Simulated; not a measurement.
# Bi2O4BrSb, r2SCAN: a self-consistent calculation at fixed positions

Program: an electronic-structure code (development build), plane waves with its own PAW datasets. The cell is a known structure type with other elements put in, then strained and with its atoms displaced. It was generated, and needn't be a real material.

## Input

Lengths are in Å, energies in eV and positions fractional. Keys for the starting density, mixing and convergence are left out.

```yaml
crystal:
  lattice:
    - [3.882002, -0.045171, -0.036237]
    - [-0.045171, 3.830543, -0.032507]
    - [-0.085828, -0.076993, 9.023876]
  atoms:
    - { symbol: Bi, position: [0.404825, 0.472127, 0.718022] }
    - { symbol: Bi, position: [0.568869, 0.527198, 0.252149] }
    - { symbol: O, position: [0.461194, 0.957093, 0.869854] }
    - { symbol: O, position: [0.98712, 0.51867, 0.849781] }
    - { symbol: O, position: [0.488277, 0.011601, 0.138171] }
    - { symbol: O, position: [0.044664, 0.512132, 0.129711] }
    - { symbol: Br, position: [0.012825, 0.001362, 0.47951] }
    - { symbol: Sb, position: [0.94019, 0.958451, 0.995748] }
kpoints:
  mp_grid: { grid: [5, 5, 2], shift: [0.0, 0.5, 0.0] }
magnetization:
  spin_polarized: false
scf:
  occupations: { method: fermi_dirac }
  lower_state_search: "off"
hamiltonian:
  pseudopotentials: { kind: paw }
  xc: r2scan
basis:
  ecutwfc: 500
```

## Result

- Free energy: -36385.7408 eV per cell, -4548.2176 eV per atom (its zero depends on the PAW datasets)
- Energy extrapolated to zero smearing: -36385.7256 eV per cell
- Valence electrons: 76
- k-points at the start of the run: 26
- Spin: not polarised

Electrons near each atom are the smooth valence density's integral over a sphere (radii in Å: Bi 1.40, O 0.95, Br 1.40, Sb 1.40). The spheres may overlap, only waves up to 11 Å⁻¹ are summed, and the values aren't ionic charges.

| Atom | Electrons |
|---|---|
| Bi 1 | 12.72 |
| Bi 2 | 12.80 |
| O 3 | 5.70 |
| O 4 | 5.76 |
| O 5 | 5.76 |
| O 6 | 5.75 |
| Br 7 | 6.12 |
| Sb 8 | 13.15 |

Long-wave Fourier components of the smooth valence density, as its integral over the cell times exp(-iG·r), in electrons:

| h k l | d, Å | Re | Im |
|---|---|---|---|
| 0 0 1 | 9.022 | 19.9 | -0.45 |
| 0 0 2 | 4.511 | -7.90 | -2.23 |
| 1 0 0 | 3.881 | -3.05 | -0.51 |
| 0 1 0 | 3.829 | -4.98 | 4.48 |
| 1 0 -1 | 3.590 | -1.00 | 1.66 |
| 0 1 -1 | 3.547 | 6.51 | 4.79 |
| 1 0 1 | 3.540 | 14.9 | 4.56 |
| 0 1 1 | 3.503 | 9.67 | 3.33 |
| 0 0 3 | 3.007 | -4.26 | 0.07 |
| 1 0 -2 | 2.970 | 26.0 | 0.29 |
| 0 1 -2 | 2.945 | 28.7 | -2.17 |
| 1 0 2 | 2.914 | 20.0 | 7.07 |
| 0 1 2 | 2.895 | 23.5 | 5.71 |
| 1 -1 0 | 2.759 | 7.11 | 1.36 |

This state isn't known to be the ground state.
